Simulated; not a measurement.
# Au4Pr2, r2SCAN +U: a self-consistent calculation at fixed positions

Program: an electronic-structure code (development build), plane waves with its own PAW datasets. The cell matches entry 1510458 of the Crystallography Open Database, at 1.047 times its volume per atom.

## Input

Lengths are in Å, energies in eV and positions fractional. Keys for the starting density, mixing and convergence are left out.

```yaml
crystal:
  lattice:
    - [-2.37230489, 3.574706, 4.1525491]
    - [2.37230489, -3.574706, 4.1525491]
    - [2.37230489, 3.574706, -4.1525491]
  atoms:
    - { symbol: Au, position: [0.216, 0.165, 0.051] }
    - { symbol: Au, position: [0.614, 0.165, 0.449] }
    - { symbol: Au, position: [0.784, 0.835, 0.949] }
    - { symbol: Au, position: [0.386, 0.835, 0.551] }
    - { symbol: Pr, position: [0.788, 0.538, 0.25] }
    - { symbol: Pr, position: [0.212, 0.462, 0.75] }
kpoints:
  mp_grid: { grid: [4, 5, 5], shift: [0.5, 0.0, 0.0] }
magnetization:
  spin_polarized: true
scf:
  occupations: { method: fermi_dirac, width: 0.0197 }
hamiltonian:
  pseudopotentials: { kind: paw }
  xc: r2scan
  hubbard:
    projectors: all-electron-ortho-atomic
    sites: [{ species: Pr, l: f, u_eff: 3.83 }]
basis:
  ecutwfc: 500
```

## Result

- Free energy: -66555.5971 eV per cell, -11092.5995 eV per atom (its zero depends on the PAW datasets)
- Energy extrapolated to zero smearing: -66555.5945 eV per cell
- Valence electrons: 102
- k-points at the start of the run: 50
- Spin: collinear
- Total spin moment of the cell: about 5.0 μB

Electrons near each atom are the smooth valence density's integral over a sphere (radii in Å: Au 1.40, Pr 1.40). The spheres may overlap, only waves up to 11 Å⁻¹ are summed, and the values aren't ionic charges. The spin moments are the program's own, from other spheres that don't overlap.

| Atom | Electrons | Spin moment, μB |
|---|---|---|
| Au 1 | 17.94 | 0.01 |
| Au 2 | 17.94 | 0.01 |
| Au 3 | 17.94 | 0.01 |
| Au 4 | 17.94 | 0.01 |
| Pr 5 | 10.28 | 2.17 |
| Pr 6 | 10.28 | 2.17 |

Long-wave Fourier components of the smooth valence density, as its integral over the cell times exp(-iG·r), in electrons:

| h k l | d, Å | Re | Im |
|---|---|---|---|
| 0 1 -1 | 5.418 | 13.1 | 0.00 |
| 1 0 0 | 5.418 | -13.1 | 0.00 |
| 1 1 -1 | 4.152 | -14.1 | 0.00 |
| 0 1 0 | 4.120 | 14.4 | 0.00 |
| 1 0 -1 | 4.120 | 14.4 | 0.00 |
| 1 -1 1 | 3.575 | 29.4 | 0.00 |
| 0 2 -1 | 2.863 | 17.1 | 0.00 |
| 1 1 0 | 2.863 | -17.1 | 0.00 |
| 2 0 -1 | 2.863 | -17.1 | 0.00 |
| 1 1 -2 | 2.863 | 17.1 | 0.00 |
| 0 2 -2 | 2.709 | -24.9 | 0.00 |
| 2 0 0 | 2.709 | -24.9 | 0.00 |
| 1 -2 1 | 2.700 | 26.5 | 0.00 |
| 2 -1 0 | 2.700 | 26.5 | 0.00 |

This state isn't known to be the ground state. An open f shell has many self-consistent states, and a run often ends in a higher one.
